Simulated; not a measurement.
# Zr4Co4Te8, PBE: a self-consistent calculation at fixed positions

Program: an electronic-structure code (development build), plane waves with its own PAW datasets. The cell is a known structure type with other elements put in, then strained and with its atoms displaced. It was generated, and needn't be a real material.

## Input

Lengths are in Å, energies in eV and positions fractional. Keys for the starting density, mixing and convergence are left out.

```yaml
crystal:
  lattice:
    - [7.700942, -0.207093, -0.294995]
    - [4.041068, -7.416887, -0.307861]
    - [0.234679, -0.138617, -6.537893]
  atoms:
    - { symbol: Zr, position: [0.80626, 0.999695, 0.998689] }
    - { symbol: Zr, position: [0.689035, 0.012509, 0.500392] }
    - { symbol: Zr, position: [0.209638, 0.999642, 0.014642] }
    - { symbol: Zr, position: [0.288996, 0.998827, 0.49062] }
    - { symbol: Co, position: [0.435154, 0.133275, 0.859183] }
    - { symbol: Co, position: [0.069509, 0.872758, 0.3643] }
    - { symbol: Co, position: [0.559322, 0.885424, 0.158228] }
    - { symbol: Co, position: [0.938663, 0.115819, 0.652758] }
    - { symbol: Te, position: [0.58235, 0.323233, 0.748185] }
    - { symbol: Te, position: [0.918187, 0.681485, 0.240717] }
    - { symbol: Te, position: [0.403581, 0.681849, 0.255574] }
    - { symbol: Te, position: [0.083649, 0.310522, 0.750162] }
    - { symbol: Te, position: [0.107594, 0.777501, 0.758165] }
    - { symbol: Te, position: [0.379484, 0.231575, 0.240781] }
    - { symbol: Te, position: [0.895308, 0.218217, 0.259259] }
    - { symbol: Te, position: [0.602326, 0.785372, 0.751329] }
kpoints:
  mp_grid: { grid: [3, 3, 3], shift: [0.0, 0.5, 0.0] }
magnetization:
  spin_polarized: false
scf:
  occupations: { method: fermi_dirac }
  lower_state_search: "off"
hamiltonian:
  pseudopotentials: { kind: paw }
  xc: pbe
basis:
  ecutwfc: 420
```

## Result

- Free energy: -93087.3824 eV per cell, -5817.9614 eV per atom (its zero depends on the PAW datasets)
- Energy extrapolated to zero smearing: -93087.1402 eV per cell
- Valence electrons: 244
- k-points at the start of the run: 14
- Spin: not polarised

Electrons near each atom are the smooth valence density's integral over a sphere (radii in Å: Zr 1.40, Co 1.39, Te 1.40). The spheres may overlap, only waves up to 11 Å⁻¹ are summed, and the values aren't ionic charges.

| Atom | Electrons |
|---|---|
| Zr 1 | 10.32 |
| Zr 2 | 10.21 |
| Zr 3 | 10.35 |
| Zr 4 | 10.34 |
| Co 5 | 17.08 |
| Co 6 | 17.16 |
| Co 7 | 17.02 |
| Co 8 | 17.14 |
| Te 9 | 14.28 |
| Te 10 | 14.23 |
| Te 11 | 14.31 |
| Te 12 | 14.26 |
| Te 13 | 14.28 |
| Te 14 | 14.27 |
| Te 15 | 14.29 |
| Te 16 | 14.23 |

Long-wave Fourier components of the smooth valence density, as its integral over the cell times exp(-iG·r), in electrons:

| h k l | d, Å | Re | Im |
|---|---|---|---|
| 0 1 0 | 7.301 | 74.1 | -1.48 |
| 1 1 0 | 6.942 | 2.09 | 1.28 |
| 1 0 0 | 6.658 | 0.79 | -4.63 |
| 0 0 1 | 6.520 | 0.15 | -1.33 |
| 1 1 1 | 4.967 | -26.6 | 4.52 |
| 0 1 1 | 4.963 | 29.1 | -1.68 |
| 0 1 -1 | 4.769 | -30.4 | -0.80 |
| 1 0 1 | 4.766 | -25.2 | -0.04 |
| 1 1 -1 | 4.564 | -24.3 | 0.25 |
| 1 0 -1 | 4.558 | -18.9 | -0.87 |
| 1 2 0 | 4.208 | -0.20 | 0.47 |
| 1 -1 0 | 4.020 | 0.01 | -1.12 |
| 2 1 0 | 3.839 | 31.3 | -1.86 |
| 1 2 1 | 3.662 | -7.39 | 2.53 |

This state isn't known to be the ground state.
